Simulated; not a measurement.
# Fe2N2, PBE +U: a self-consistent calculation at fixed positions

Program: an electronic-structure code (development build), plane waves with its own PAW datasets. The cell is a known structure type with other elements put in, at an estimated volume. It was generated, and needn't be a real material.

## Input

Lengths are in Å, energies in eV and positions fractional. Keys for the starting density, mixing and convergence are left out.

```yaml
crystal:
  lattice:
    - [4.25394456, 2.12697228, 2.12697228]
    - [2.12697228, 4.25394456, 2.12697228]
    - [2.12697228, 2.12697228, 4.25394456]
  atoms:
    - { symbol: Fe, position: [0.0, 0.0, 0.0], spin: 5.0 }
    - { symbol: Fe, position: [0.5, 0.5, 0.5], spin: 5.0 }
    - { symbol: "N", position: [0.25, 0.25, 0.25] }
    - { symbol: "N", position: [0.75, 0.75, 0.75] }
kpoints:
  mp_grid: { grid: [7, 7, 7], shift: [0.0, 0.0, 0.0] }
magnetization:
  spin_polarized: true
scf:
  occupations: { method: gaussian, width: 0.0404 }
hamiltonian:
  pseudopotentials: { kind: paw }
  xc: pbe
  hubbard:
    projectors: all-electron-ortho-atomic
    sites: [{ species: Fe, l: d, u_eff: 6.75 }]
basis:
  ecutwfc: 420
```

## Result

- Free energy: -9721.6591 eV per cell, -2430.4148 eV per atom (its zero depends on the PAW datasets)
- Energy extrapolated to zero smearing: -9721.6584 eV per cell
- Valence electrons: 42
- k-points at the start of the run: 172 (the crystal's symmetry wasn't imposed)
- Spin: collinear
- Total spin moment of the cell: about 6.0 μB

Electrons near each atom are the smooth valence density's integral over a sphere (radii in Å: Fe 1.40, N 1.02). The spheres may overlap, only waves up to 11 Å⁻¹ are summed, and the values aren't ionic charges. The spin moments are the program's own, from other spheres that don't overlap.

| Atom | Electrons | Spin moment, μB |
|---|---|---|
| Fe 1 | 15.75 | 3.19 |
| Fe 2 | 15.73 | 3.20 |
| N 3 | 4.87 | -0.43 |
| N 4 | 4.87 | -0.43 |

Long-wave Fourier components of the smooth valence density, as its integral over the cell times exp(-iG·r), in electrons:

| h k l | d, Å | Re | Im |
|---|---|---|---|
| 0 1 0 | 2.565 | 0.12 | 0.00 |
| 1 0 0 | 2.565 | 0.08 | 0.00 |
| 0 1 1 | 2.456 | 14.3 | 0.00 |
| 1 1 0 | 2.456 | 14.2 | 0.00 |
| 1 0 1 | 2.456 | 14.4 | 0.00 |
| 2 2 2 | 2.456 | 14.3 | 0.00 |
| 2 1 1 | 2.127 | 22.3 | 0.00 |
| 1 1 2 | 2.127 | 22.3 | 0.00 |
| 1 2 1 | 2.127 | 22.3 | 0.00 |
| 1 2 2 | 1.952 | 0.03 | 0.00 |
| 2 2 1 | 1.952 | -0.05 | 0.00 |
| 2 1 2 | 1.952 | -0.16 | 0.00 |
| 2 3 2 | 1.637 | 0.16 | 0.00 |
| 2 2 3 | 1.637 | -0.26 | 0.00 |

This state isn't known to be the ground state.
